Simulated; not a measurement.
# HoN, PBE: a self-consistent calculation at fixed positions

Program: an electronic-structure code (development build), plane waves with its own PAW datasets. The cell is a known structure type with other elements put in, then strained and with its atoms displaced. It was generated, and needn't be a real material.

## Input

Lengths are in Å, energies in eV and positions fractional. Keys for the starting density, mixing and convergence are left out.

```yaml
crystal:
  lattice:
    - [-0.046598, 2.512975, 2.390552]
    - [2.378827, 0.024772, 2.319182]
    - [2.420058, 2.482835, -0.016458]
  atoms:
    - { symbol: Ho, position: [0.00015, 0.892204, 0.077961] }
    - { symbol: "N", position: [0.540337, 0.45483, 0.51652] }
kpoints:
  mp_grid: { grid: [6, 7, 6], shift: [0.5, 0.0, 0.0] }
magnetization:
  spin_polarized: true
scf:
  occupations: { method: fermi_dirac }
hamiltonian:
  pseudopotentials: { kind: paw }
  xc: pbe
basis:
  ecutwfc: 420
```

## Result

- Free energy: -11706.0739 eV per cell, -5853.0369 eV per atom (its zero depends on the PAW datasets)
- Energy extrapolated to zero smearing: -11706.0619 eV per cell
- Valence electrons: 26
- k-points at the start of the run: 126
- Spin: collinear
- Total spin moment of the cell: about 4.0 μB

Electrons near each atom are the smooth valence density's integral over a sphere (radii in Å: Ho 1.40, N 1.02). The spheres may overlap, only waves up to 11 Å⁻¹ are summed, and the values aren't ionic charges. The spin moments are the program's own, from other spheres that don't overlap.

| Atom | Electrons | Spin moment, μB |
|---|---|---|
| Ho 1 | 19.11 | 3.82 |
| N 2 | 4.88 | 0.05 |

Long-wave Fourier components of the smooth valence density, as its integral over the cell times exp(-iG·r), in electrons:

| h k l | d, Å | Re | Im |
|---|---|---|---|
| 1 0 0 | 2.855 | 9.75 | 0.84 |
| 0 0 1 | 2.808 | 8.05 | -5.72 |
| 1 1 1 | 2.780 | 9.27 | 2.61 |
| 0 1 0 | 2.743 | 6.74 | 7.02 |
| 1 0 1 | 2.485 | 13.0 | -6.51 |
| 0 1 1 | 2.421 | 14.0 | 2.63 |
| 1 1 0 | 2.361 | 11.4 | 6.97 |
| 1 -1 0 | 1.736 | 7.22 | -5.55 |
| 1 1 2 | 1.733 | 8.72 | -2.53 |
| 2 1 1 | 1.732 | 8.84 | 0.89 |
| 1 0 -1 | 1.722 | 8.07 | 3.29 |
| 0 1 -1 | 1.693 | 4.19 | 7.23 |
| 1 2 1 | 1.661 | 5.90 | 5.64 |
| 2 0 1 | 1.503 | 4.43 | -2.25 |

This state isn't known to be the ground state. An open f shell has many self-consistent states, and a run often ends in a higher one.
